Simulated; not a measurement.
# AuCrS2, r2SCAN: a self-consistent calculation at fixed positions

Program: an electronic-structure code (development build), plane waves with its own PAW datasets. The cell is strained, with displaced atoms. It was generated, and needn't be a real material.

## Input

Lengths are in Å, energies in eV and positions fractional. Keys for the starting density, mixing and convergence are left out.

```yaml
crystal:
  lattice:
    - [1.649053, 2.875072, -0.119397]
    - [-1.72702, 2.920086, -0.09849]
    - [-1.743985, 0.729916, 7.041752]
  atoms:
    - { symbol: Au, position: [0.825848, 0.337069, 0.483527] }
    - { symbol: Cr, position: [0.316785, 0.352094, 0.002634] }
    - { symbol: S, position: [0.91516, 0.129874, 0.804949] }
    - { symbol: S, position: [0.738789, 0.528931, 0.17566] }
kpoints:
  mp_grid: { grid: [6, 6, 3], shift: [0.0, 0.0, 0.5] }
magnetization:
  spin_polarized: true
scf:
  occupations: { method: fermi_dirac }
hamiltonian:
  pseudopotentials: { kind: paw }
  xc: r2scan
basis:
  ecutwfc: 500
```

## Result

- Free energy: -18360.3319 eV per cell, -4590.0830 eV per atom (its zero depends on the PAW datasets)
- Energy extrapolated to zero smearing: -18360.3300 eV per cell
- Valence electrons: 45
- k-points at the start of the run: 56
- Spin: collinear
- Total spin moment of the cell: about 3.0 μB

Electrons near each atom are the smooth valence density's integral over a sphere (radii in Å: Au 1.40, Cr 1.40, S 1.32). The spheres may overlap, only waves up to 11 Å⁻¹ are summed, and the values aren't ionic charges. The spin moments are the program's own, from other spheres that don't overlap.

| Atom | Electrons | Spin moment, μB |
|---|---|---|
| Au 1 | 18.04 | 0.00 |
| Cr 2 | 13.75 | 2.52 |
| S 3 | 5.62 | -0.01 |
| S 4 | 5.86 | -0.02 |

Long-wave Fourier components of the smooth valence density, as its integral over the cell times exp(-iG·r), in electrons:

| h k l | d, Å | Re | Im |
|---|---|---|---|
| 0 0 1 | 7.052 | -0.29 | -1.73 |
| 0 0 2 | 3.526 | 18.8 | 1.87 |
| 0 1 1 | 2.912 | 0.82 | 6.38 |
| 1 1 0 | 2.893 | 3.51 | -4.81 |
| 0 1 0 | 2.861 | -12.0 | -18.1 |
| 1 0 0 | 2.836 | 3.27 | 5.17 |
| 1 0 -1 | 2.814 | -9.92 | -18.0 |
| 1 1 1 | 2.737 | -11.4 | 17.2 |
| 1 1 -1 | 2.620 | -6.83 | 13.5 |
| 0 1 2 | 2.549 | -7.25 | -12.7 |
| 1 0 1 | 2.479 | -5.73 | -13.7 |
| 0 1 -1 | 2.450 | -0.76 | -1.87 |
| 1 0 -2 | 2.437 | 1.12 | -2.77 |
| 0 0 3 | 2.351 | -3.82 | -3.76 |

This state isn't known to be the ground state.
